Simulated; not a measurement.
# PdAl2, PBE: a self-consistent calculation at fixed positions

Program: an electronic-structure code (development build), plane waves with its own PAW datasets. The cell is a known structure type with other elements put in, at an estimated volume. It was generated, and needn't be a real material.

## Input

Lengths are in Å, energies in eV and positions fractional. Keys for the starting density, mixing and convergence are left out.

```yaml
crystal:
  lattice:
    - [0.0, 2.969856, 2.969856]
    - [2.969856, 0.0, 2.969856]
    - [2.969856, 2.969856, 0.0]
  atoms:
    - { symbol: Pd, position: [0.0, 0.0, 0.0] }
    - { symbol: Al, position: [0.25, 0.25, 0.25] }
    - { symbol: Al, position: [0.75, 0.75, 0.75] }
kpoints:
  mp_grid: { grid: [5, 5, 5], shift: [0.0, 0.0, 0.0] }
magnetization:
  spin_polarized: false
scf:
  occupations: { method: gaussian, width: 0.0595 }
  lower_state_search: "off"
hamiltonian:
  pseudopotentials: { kind: paw }
  xc: pbe
basis:
  ecutwfc: 420
```

## Result

- Free energy: -8049.6410 eV per cell, -2683.2137 eV per atom (its zero depends on the PAW datasets)
- Energy extrapolated to zero smearing: -8049.6345 eV per cell
- Valence electrons: 24
- k-points at the start of the run: 10
- Spin: not polarised

Electrons near each atom are the smooth valence density's integral over a sphere (radii in Å: Pd 1.40, Al 1.40). The spheres may overlap, only waves up to 11 Å⁻¹ are summed, and the values aren't ionic charges.

| Atom | Electrons |
|---|---|
| Pd 1 | 17.62 |
| Al 2 | 2.17 |
| Al 3 | 2.17 |

Long-wave Fourier components of the smooth valence density, as its integral over the cell times exp(-iG·r), in electrons:

| h k l | d, Å | Re | Im |
|---|---|---|---|
| 0 0 1 | 3.429 | 12.8 | 0.00 |
| 0 1 0 | 3.429 | 12.8 | 0.00 |
| 1 0 0 | 3.429 | 12.8 | 0.00 |
| 1 1 1 | 3.429 | 12.8 | 0.00 |
| 0 1 1 | 2.970 | 10.6 | 0.00 |
| 1 0 1 | 2.970 | 10.6 | 0.00 |
| 1 1 0 | 2.970 | 10.6 | 0.00 |
| 0 1 -1 | 2.100 | 7.67 | 0.00 |
| 1 0 -1 | 2.100 | 7.67 | 0.00 |
| 1 1 2 | 2.100 | 7.67 | 0.00 |
| 1 2 1 | 2.100 | 7.67 | 0.00 |
| 1 -1 0 | 2.100 | 7.67 | 0.00 |
| 2 1 1 | 2.100 | 7.67 | 0.00 |
| 0 1 2 | 1.791 | 6.05 | 0.00 |

This state isn't known to be the ground state.
